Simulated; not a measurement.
# O3TiLaNBrH4, a composed functional: a self-consistent calculation at fixed positions

Program: an electronic-structure code (development build), plane waves with its own PAW datasets. The cell is a stack of two films. It was generated, and needn't be a real material.

## Input

Lengths are in Å, energies in eV and positions fractional. Keys for the starting density, mixing and convergence are left out.

```yaml
crystal:
  lattice:
    - [4.053182, -0.008801, -0.004119]
    - [0.008801, -4.04838, -0.038171]
    - [-0.009433, 0.087424, 9.141603]
  atoms:
    - { symbol: O, position: [0.459504, 0.633636, 0.316691] }
    - { symbol: O, position: [0.96122, 0.15503, 0.315995] }
    - { symbol: O, position: [0.463505, 0.156413, 0.104415] }
    - { symbol: Ti, position: [0.468864, 0.14475, 0.323652] }
    - { symbol: La, position: [0.968135, 0.644752, 0.085429] }
    - { symbol: "N", position: [0.978323, 0.657123, 0.798502] }
    - { symbol: Br, position: [0.509085, 0.160636, 0.567293] }
    - { symbol: H, position: [0.128941, 0.797789, 0.860186] }
    - { symbol: H, position: [0.140536, 0.479139, 0.735688] }
    - { symbol: H, position: [0.821632, 0.807975, 0.723911] }
    - { symbol: H, position: [0.811521, 0.513686, 0.873533] }
kpoints:
  mp_grid: { grid: [5, 5, 2], shift: [0.0, 0.0, 0.5] }
magnetization:
  spin_polarized: false
scf:
  occupations: { method: fermi_dirac }
  lower_state_search: "off"
hamiltonian:
  pseudopotentials: { kind: paw }
  xc: { exchange: slater, correlation: lyp }
basis:
  ecutwfc: 420
```

## Result

- Free energy: -13165.5702 eV per cell, -1196.8700 eV per atom (its zero depends on the PAW datasets)
- Energy extrapolated to zero smearing: -13165.4997 eV per cell
- Valence electrons: 57
- k-points at the start of the run: 25
- Spin: not polarised

Electrons near each atom are the smooth valence density's integral over a sphere (radii in Å: O 0.95, Ti 1.40, La 1.40, N 1.02, Br 1.40, H 0.66). The spheres may overlap, only waves up to 11 Å⁻¹ are summed, and the values aren't ionic charges.

| Atom | Electrons |
|---|---|
| O 1 | 5.56 |
| O 2 | 5.56 |
| O 3 | 5.51 |
| Ti 4 | 11.65 |
| La 5 | 8.11 |
| N 6 | 5.43 |
| Br 7 | 6.17 |
| H 8 | 0.98 |
| H 9 | 0.73 |
| H 10 | 0.74 |
| H 11 | 0.79 |

Long-wave Fourier components of the smooth valence density, as its integral over the cell times exp(-iG·r), in electrons:

| h k l | d, Å | Re | Im |
|---|---|---|---|
| 0 0 1 | 9.140 | -0.33 | -19.0 |
| 0 0 2 | 4.570 | -9.86 | 4.14 |
| 1 0 0 | 4.053 | -6.68 | -0.69 |
| 0 1 0 | 4.048 | 3.15 | -5.98 |
| 0 1 -1 | 3.727 | 3.71 | 13.6 |
| 1 0 -1 | 3.708 | 11.6 | -9.83 |
| 1 0 1 | 3.703 | 6.88 | 11.5 |
| 0 1 1 | 3.675 | -14.7 | 1.68 |
| 0 1 -2 | 3.059 | -0.13 | -0.46 |
| 0 0 3 | 3.047 | 9.74 | -3.68 |
| 1 0 -2 | 3.035 | -0.95 | 1.08 |
| 1 0 2 | 3.029 | 0.31 | 0.44 |
| 0 1 2 | 3.002 | -0.03 | 0.09 |
| 1 1 0 | 2.870 | -8.24 | 9.85 |

This state isn't known to be the ground state.
